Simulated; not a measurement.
# C3H8, a composed functional: a self-consistent calculation at fixed positions

Program: an electronic-structure code (development build), plane waves with its own PAW datasets. The system is an isolated atom, molecule or cluster in a periodic box.

## Input

Lengths are in Å, energies in eV and positions fractional. Keys for the starting density, mixing and convergence are left out.

```yaml
crystal:
  lattice:
    - [11.038533, 0.0, 0.0]
    - [0.0, 12.805956, 0.0]
    - [0.0, 0.0, 11.056947]
  atoms:
    - { symbol: C, position: [0.516040614, 0.602019244, 0.518842367] }
    - { symbol: C, position: [0.50759931, 0.498818533, 0.450876728] }
    - { symbol: C, position: [0.482719962, 0.4099586, 0.531422928] }
    - { symbol: H, position: [0.611665495, 0.591048925, 0.573157686] }
    - { symbol: H, position: [0.524749474, 0.665261754, 0.448591551] }
    - { symbol: H, position: [0.442603118, 0.6063414, 0.584876267] }
    - { symbol: H, position: [0.587293431, 0.491525937, 0.392939956] }
    - { symbol: H, position: [0.434781119, 0.502556289, 0.387687779] }
    - { symbol: H, position: [0.528478019, 0.413789082, 0.612312221] }
    - { symbol: H, position: [0.388334505, 0.417231345, 0.554767523] }
    - { symbol: H, position: [0.484437089, 0.334738246, 0.491862643] }
kpoints:
  mp_grid: { grid: [1, 1, 1], shift: [0.0, 0.0, 0.0] }
magnetization:
  spin_polarized: false
scf:
  occupations: { method: fixed }
  lower_state_search: "off"
hamiltonian:
  pseudopotentials: { kind: paw }
  xc: { exchange: r2scan, correlation: pbesol }
basis:
  ecutwfc: 500
```

## Result

- Free energy: -888.6293 eV per cell, -80.7845 eV per atom (its zero depends on the PAW datasets)
- Valence electrons: 20
- k-points at the start of the run: 1
- Spin: not polarised

Electrons near each atom are the smooth valence density's integral over a sphere (radii in Å: C 1.06, H 0.66). The spheres may overlap, only waves up to 11 Å⁻¹ are summed, and the values aren't ionic charges.

| Atom | Electrons |
|---|---|
| C 1 | 4.48 |
| C 2 | 4.79 |
| C 3 | 4.86 |
| H 4 | 0.75 |
| H 5 | 0.84 |
| H 6 | 0.88 |
| H 7 | 0.90 |
| H 8 | 0.94 |
| H 9 | 0.97 |
| H 10 | 0.91 |
| H 11 | 0.93 |

Long-wave Fourier components of the smooth valence density, as its integral over the cell times exp(-iG·r), in electrons:

| h k l | d, Å | Re | Im |
|---|---|---|---|
| 0 1 0 | 12.806 | -16.5 | 0.32 |
| 0 0 1 | 11.057 | -18.0 | 0.35 |
| 1 0 0 | 11.039 | -18.5 | 0.18 |
| 0 1 1 | 8.369 | 15.0 | -0.30 |
| 0 1 -1 | 8.369 | 14.5 | -0.33 |
| 1 1 0 | 8.361 | 14.3 | -0.42 |
| 1 -1 0 | 8.361 | 16.2 | 0.12 |
| 1 0 1 | 7.812 | 16.9 | -0.38 |
| 1 0 -1 | 7.812 | 16.5 | 0.14 |
| 1 1 1 | 6.669 | -13.2 | 0.17 |
| 1 1 -1 | 6.669 | -12.3 | 0.58 |
| 1 -1 1 | 6.669 | -14.5 | -0.07 |
| 1 -1 -1 | 6.669 | -14.7 | -0.25 |
| 0 2 0 | 6.403 | 8.47 | -0.16 |

This state isn't known to be the ground state.
